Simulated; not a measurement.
# Bi2O9SrSb2, PBE: a self-consistent calculation at fixed positions

Program: an electronic-structure code (development build), plane waves with its own PAW datasets. The cell is a known structure type with other elements put in, then strained and with its atoms displaced. It was generated, and needn't be a real material.

## Input

Lengths are in Å, energies in eV and positions fractional. Keys for the starting density, mixing and convergence are left out.

```yaml
crystal:
  lattice:
    - [-0.009783, 3.855786, 0.057658]
    - [4.024782, -0.009783, 0.081699]
    - [1.745968, 1.738428, -13.216997]
  atoms:
    - { symbol: Bi, position: [0.18704, 0.18737, 0.596632] }
    - { symbol: Bi, position: [0.781311, 0.808306, 0.404815] }
    - { symbol: O, position: [0.500337, 0.48988, 0.997756] }
    - { symbol: O, position: [0.334376, 0.356456, 0.305613] }
    - { symbol: O, position: [0.647856, 0.665616, 0.695171] }
    - { symbol: Sr, position: [0.00758, 0.987531, 0.001151] }
    - { symbol: O, position: [0.752617, 0.250309, 0.496164] }
    - { symbol: O, position: [0.231234, 0.763343, 0.500832] }
    - { symbol: O, position: [0.58586, 0.073401, 0.847182] }
    - { symbol: O, position: [0.078006, 0.573047, 0.845254] }
    - { symbol: O, position: [0.423407, 0.910966, 0.150333] }
    - { symbol: O, position: [0.915966, 0.418032, 0.149467] }
    - { symbol: Sb, position: [0.425085, 0.417713, 0.170644] }
    - { symbol: Sb, position: [0.578816, 0.593924, 0.828669] }
kpoints:
  mp_grid: { grid: [5, 5, 2], shift: [0.5, 0.0, 0.0] }
magnetization:
  spin_polarized: false
scf:
  occupations: { method: fermi_dirac }
  lower_state_search: "off"
hamiltonian:
  pseudopotentials: { kind: paw }
  xc: pbe
basis:
  ecutwfc: 420
```

## Result

- Free energy: -46410.7634 eV per cell, -3315.0545 eV per atom (its zero depends on the PAW datasets)
- Energy extrapolated to zero smearing: -46410.7559 eV per cell
- Valence electrons: 124
- k-points at the start of the run: 26
- Spin: not polarised

Electrons near each atom are the smooth valence density's integral over a sphere (radii in Å: Bi 1.40, O 0.95, Sr 1.40, Sb 1.40). The spheres may overlap, only waves up to 11 Å⁻¹ are summed, and the values aren't ionic charges.

| Atom | Electrons |
|---|---|
| Bi 1 | 12.51 |
| Bi 2 | 12.53 |
| O 3 | 5.62 |
| O 4 | 5.72 |
| O 5 | 5.74 |
| Sr 6 | 8.03 |
| O 7 | 5.64 |
| O 8 | 5.64 |
| O 9 | 5.74 |
| O 10 | 5.82 |
| O 11 | 5.74 |
| O 12 | 5.82 |
| Sb 13 | 14.06 |
| Sb 14 | 14.13 |

Long-wave Fourier components of the smooth valence density, as its integral over the cell times exp(-iG·r), in electrons:

| h k l | d, Å | Re | Im |
|---|---|---|---|
| 0 0 1 | 13.274 | 3.46 | 0.22 |
| 0 0 2 | 6.637 | 3.75 | 0.00 |
| 0 0 3 | 4.425 | -26.9 | -1.26 |
| 0 1 0 | 4.001 | -15.1 | 1.49 |
| 0 1 1 | 3.954 | -19.3 | 1.28 |
| 1 0 0 | 3.830 | -16.7 | 0.65 |
| 1 0 1 | 3.799 | -17.0 | 0.50 |
| 0 1 -1 | 3.718 | -4.40 | -0.69 |
| 0 1 2 | 3.608 | -1.76 | -0.87 |
| 1 0 -1 | 3.572 | -4.99 | -1.04 |
| 1 0 2 | 3.497 | -1.97 | -1.13 |
| 0 0 4 | 3.319 | -14.0 | -0.11 |
| 0 1 -2 | 3.270 | 33.0 | -0.25 |
| 1 0 -2 | 3.163 | 32.1 | 1.24 |

This state isn't known to be the ground state.
